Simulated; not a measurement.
# Ni2Te2, LDA +U: a self-consistent calculation at fixed positions

Program: an electronic-structure code (development build), plane waves with its own PAW datasets. The cell is a known structure type with other elements put in, at an estimated volume. It was generated, and needn't be a real material.

## Input

Lengths are in Å, energies in eV and positions fractional. Keys for the starting density, mixing and convergence are left out.

```yaml
crystal:
  lattice:
    - [3.794859, 0.0, 0.0]
    - [-1.89743, 3.286446, 0.0]
    - [-1.89743, 1.095482, 6.377432]
  atoms:
    - { symbol: Ni, position: [0.37, 0.63, 0.11] }
    - { symbol: Ni, position: [0.63, 0.37, 0.89] }
    - { symbol: Te, position: [0.098, 0.902, 0.294] }
    - { symbol: Te, position: [0.902, 0.098, 0.706] }
kpoints:
  mp_grid: { grid: [6, 6, 3], shift: [0.5, 0.5, 0.0] }
magnetization:
  spin_polarized: true
  magnetic_field: 128.77
scf:
  occupations: { method: gaussian, width: 0.0441 }
hamiltonian:
  pseudopotentials: { kind: paw }
  xc: lda
  hubbard:
    projectors: all-electron-ortho-atomic
    sites: [{ species: Ni, l: d, u: 3.28, j: 0.65 }]
basis:
  ecutwfc: 420
```

## Result

- Free energy: -25199.1560 eV per cell, -6299.7890 eV per atom (its zero depends on the PAW datasets)
- Energy extrapolated to zero smearing: -25199.1545 eV per cell
- Valence electrons: 68
- k-points at the start of the run: 33
- Spin: collinear
- Total spin moment of the cell: about 0.1 μB

Electrons near each atom are the smooth valence density's integral over a sphere (radii in Å: Ni 1.38, Te 1.40). The spheres may overlap, only waves up to 11 Å⁻¹ are summed, and the values aren't ionic charges. The spin moments are the program's own, from other spheres that don't overlap.

| Atom | Electrons | Spin moment, μB |
|---|---|---|
| Ni 1 | 17.82 | 0.02 |
| Ni 2 | 17.82 | 0.02 |
| Te 3 | 14.12 | 0.00 |
| Te 4 | 14.12 | 0.00 |

Long-wave Fourier components of the smooth valence density, as its integral over the cell times exp(-iG·r), in electrons:

| h k l | d, Å | Re | Im |
|---|---|---|---|
| 0 0 1 | 6.377 | 18.3 | 0.00 |
| 0 1 0 | 3.239 | -3.12 | 0.00 |
| 1 0 0 | 3.239 | -3.12 | 0.00 |
| 1 -1 -1 | 3.239 | -3.13 | 0.00 |
| 0 0 2 | 3.189 | -11.6 | 0.00 |
| 0 1 1 | 3.108 | 4.71 | 0.00 |
| 1 0 -1 | 3.108 | 4.71 | 0.00 |
| 1 -1 0 | 3.108 | 4.71 | 0.00 |
| 0 1 -1 | 2.709 | -38.9 | 0.00 |
| 1 0 1 | 2.709 | -38.9 | 0.00 |
| 1 -1 -2 | 2.709 | -38.9 | 0.00 |
| 0 1 2 | 2.493 | -1.05 | 0.00 |
| 1 0 -2 | 2.493 | -1.05 | 0.00 |
| 1 -1 1 | 2.493 | -1.04 | 0.00 |

This state isn't known to be the ground state.
